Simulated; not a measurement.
# Sc6Sb6, r2SCAN: a self-consistent calculation at fixed positions

Program: an electronic-structure code (development build), plane waves with its own PAW datasets. The cell is a slab in vacuum. It was generated, and needn't be a real material.

## Input

Lengths are in Å, energies in eV and positions fractional. Keys for the starting density, mixing and convergence are left out.

```yaml
crystal:
  lattice:
    - [4.131125, 0.0, 0.0]
    - [0.010012, 4.152581, 0.0]
    - [0.0, 0.0, 31.7308975]
  atoms:
    - { symbol: Sc, position: [0.258326, 0.254254, 0.26922558] }
    - { symbol: Sc, position: [0.748426, 0.753038, 0.36162596] }
    - { symbol: Sc, position: [0.225911, 0.244165, 0.45640239] }
    - { symbol: Sc, position: [0.736643, 0.763782, 0.54538889] }
    - { symbol: Sc, position: [0.240802, 0.244743, 0.63829613] }
    - { symbol: Sc, position: [0.743138, 0.72254, 0.73025872] }
    - { symbol: Sb, position: [0.733649, 0.73188, 0.26787771] }
    - { symbol: Sb, position: [0.236177, 0.238913, 0.36224367] }
    - { symbol: Sb, position: [0.734419, 0.750414, 0.45480871] }
    - { symbol: Sb, position: [0.256007, 0.227548, 0.54742517] }
    - { symbol: Sb, position: [0.727603, 0.743229, 0.63692174] }
    - { symbol: Sb, position: [0.21801, 0.226564, 0.7321223] }
kpoints:
  mp_grid: { grid: [4, 4, 1], shift: [0.0, 0.5, 0.0] }
magnetization:
  spin_polarized: false
scf:
  occupations: { method: gaussian, width: 0.197 }
  lower_state_search: "off"
hamiltonian:
  pseudopotentials: { kind: paw }
  xc: r2scan
efield:
  axis: 3
  dipole_correction: true
  amplitude: -0.014
basis:
  ecutwfc: 500
```

## Result

- Free energy: -51850.2379 eV per cell, -4320.8532 eV per atom (its zero depends on the PAW datasets)
- Energy extrapolated to zero smearing: -51850.2256 eV per cell
- Valence electrons: 156
- k-points at the start of the run: 8
- Spin: not polarised

Electrons near each atom are the smooth valence density's integral over a sphere (radii in Å: Sc 1.40, Sb 1.40). The spheres may overlap, only waves up to 11 Å⁻¹ are summed, and the values aren't ionic charges.

| Atom | Electrons |
|---|---|
| Sc 1 | 9.38 |
| Sc 2 | 9.43 |
| Sc 3 | 9.44 |
| Sc 4 | 9.48 |
| Sc 5 | 9.44 |
| Sc 6 | 9.37 |
| Sb 7 | 13.30 |
| Sb 8 | 13.35 |
| Sb 9 | 13.37 |
| Sb 10 | 13.39 |
| Sb 11 | 13.36 |
| Sb 12 | 13.30 |

Long-wave Fourier components of the smooth valence density, as the integral over the cell of the density times exp(-iG·r), in electrons:

| h k l | d, Å | Re | Im |
|---|---|---|---|
| 0 0 1 | 31.731 | -89.1 | 0.26 |
| 0 0 2 | 15.865 | -14.8 | -0.64 |
| 0 0 3 | 10.577 | 26.9 | 0.86 |
| 0 0 4 | 7.933 | 16.9 | -0.69 |
| 0 0 5 | 6.346 | -14.3 | 0.26 |
| 0 0 6 | 5.288 | -19.0 | 0.31 |
| 0 0 7 | 4.533 | 7.03 | -1.06 |
| 0 1 0 | 4.153 | 2.12 | 0.05 |
| 1 0 0 | 4.131 | -0.86 | 0.14 |
| 0 1 1 | 4.117 | 1.14 | 1.31 |
| 0 1 -1 | 4.117 | -6.70 | -1.67 |
| 1 0 1 | 4.096 | 4.91 | 1.52 |
| 1 0 -1 | 4.096 | -2.78 | -1.70 |
| 0 1 2 | 4.017 | 4.72 | 0.02 |

This state isn't known to be the ground state.
